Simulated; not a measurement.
# Ba3Si2Cl2O5, a composed functional: a self-consistent calculation at fixed positions

Program: an electronic-structure code (development build), plane waves with its own PAW datasets. The cell is a known structure type with other elements put in, then strained and with its atoms displaced. It was generated, and needn't be a real material.

## Input

Lengths are in Å, energies in eV and positions fractional. Keys for the starting density, mixing and convergence are left out.

```yaml
crystal:
  lattice:
    - [0.100018, 4.132495, -0.00983]
    - [4.083322, 0.100018, -0.006644]
    - [2.111858, 2.146124, -13.088829]
  atoms:
    - { symbol: Ba, position: [0.472709, 0.517253, 0.010139] }
    - { symbol: Ba, position: [0.39693, 0.375888, 0.302946] }
    - { symbol: Ba, position: [0.653993, 0.680191, 0.682334] }
    - { symbol: Si, position: [0.080522, 0.101879, 0.838289] }
    - { symbol: Si, position: [0.908257, 0.005759, 0.155365] }
    - { symbol: Cl, position: [0.250722, 0.260134, 0.589288] }
    - { symbol: Cl, position: [0.782251, 0.800743, 0.418308] }
    - { symbol: O, position: [0.620321, 0.05104, 0.813957] }
    - { symbol: O, position: [0.090193, 0.567114, 0.814967] }
    - { symbol: O, position: [0.421651, 0.934574, 0.159974] }
    - { symbol: O, position: [0.879777, 0.478988, 0.167974] }
    - { symbol: O, position: [0.996308, 0.957596, 0.006555] }
kpoints:
  mp_grid: { grid: [5, 5, 2], shift: [0.5, 0.5, 0.5] }
magnetization:
  spin_polarized: false
scf:
  occupations: { method: fermi_dirac, width: 0.0988 }
  lower_state_search: "off"
hamiltonian:
  pseudopotentials: { kind: paw }
  xc: { exchange: { rpbe: 0.23, b88: 0.77 }, correlation: vwn5 }
basis:
  ecutwfc: 420
```

## Result

- Free energy: -24510.0679 eV per cell, -2042.5057 eV per atom (its zero depends on the PAW datasets)
- Energy extrapolated to zero smearing: -24510.0410 eV per cell
- Valence electrons: 82
- k-points at the start of the run: 25
- Spin: not polarised

Electrons near each atom are the smooth valence density's integral over a sphere (radii in Å: Ba 1.40, Si 1.40, Cl 1.28, O 0.95). The spheres may overlap, only waves up to 11 Å⁻¹ are summed, and the values aren't ionic charges.

| Atom | Electrons |
|---|---|
| Ba 1 | 7.40 |
| Ba 2 | 7.43 |
| Ba 3 | 7.45 |
| Si 4 | 3.37 |
| Si 5 | 3.52 |
| Cl 6 | 6.31 |
| Cl 7 | 6.27 |
| O 8 | 5.65 |
| O 9 | 5.68 |
| O 10 | 5.67 |
| O 11 | 5.70 |
| O 12 | 5.65 |

Long-wave Fourier components of the smooth valence density, as its integral over the cell times exp(-iG·r), in electrons:

| h k l | d, Å | Re | Im |
|---|---|---|---|
| 0 0 1 | 13.080 | 11.5 | -0.04 |
| 0 0 2 | 6.540 | -7.62 | -4.69 |
| 0 0 3 | 4.360 | -3.04 | -4.85 |
| 1 0 1 | 4.081 | 2.84 | 1.27 |
| 1 0 0 | 4.075 | -3.53 | 2.35 |
| 0 1 1 | 4.033 | 1.33 | 2.72 |
| 0 1 0 | 4.029 | -2.01 | 3.61 |
| 1 0 2 | 3.738 | 2.59 | 0.00 |
| 1 0 -1 | 3.725 | 3.12 | -2.52 |
| 0 1 2 | 3.700 | 3.40 | 2.49 |
| 0 1 -1 | 3.691 | 3.69 | 0.79 |
| 0 0 4 | 3.270 | -2.50 | -3.02 |
| 1 0 3 | 3.248 | 4.40 | -3.01 |
| 1 0 -2 | 3.234 | 5.86 | -3.64 |

This state isn't known to be the ground state.
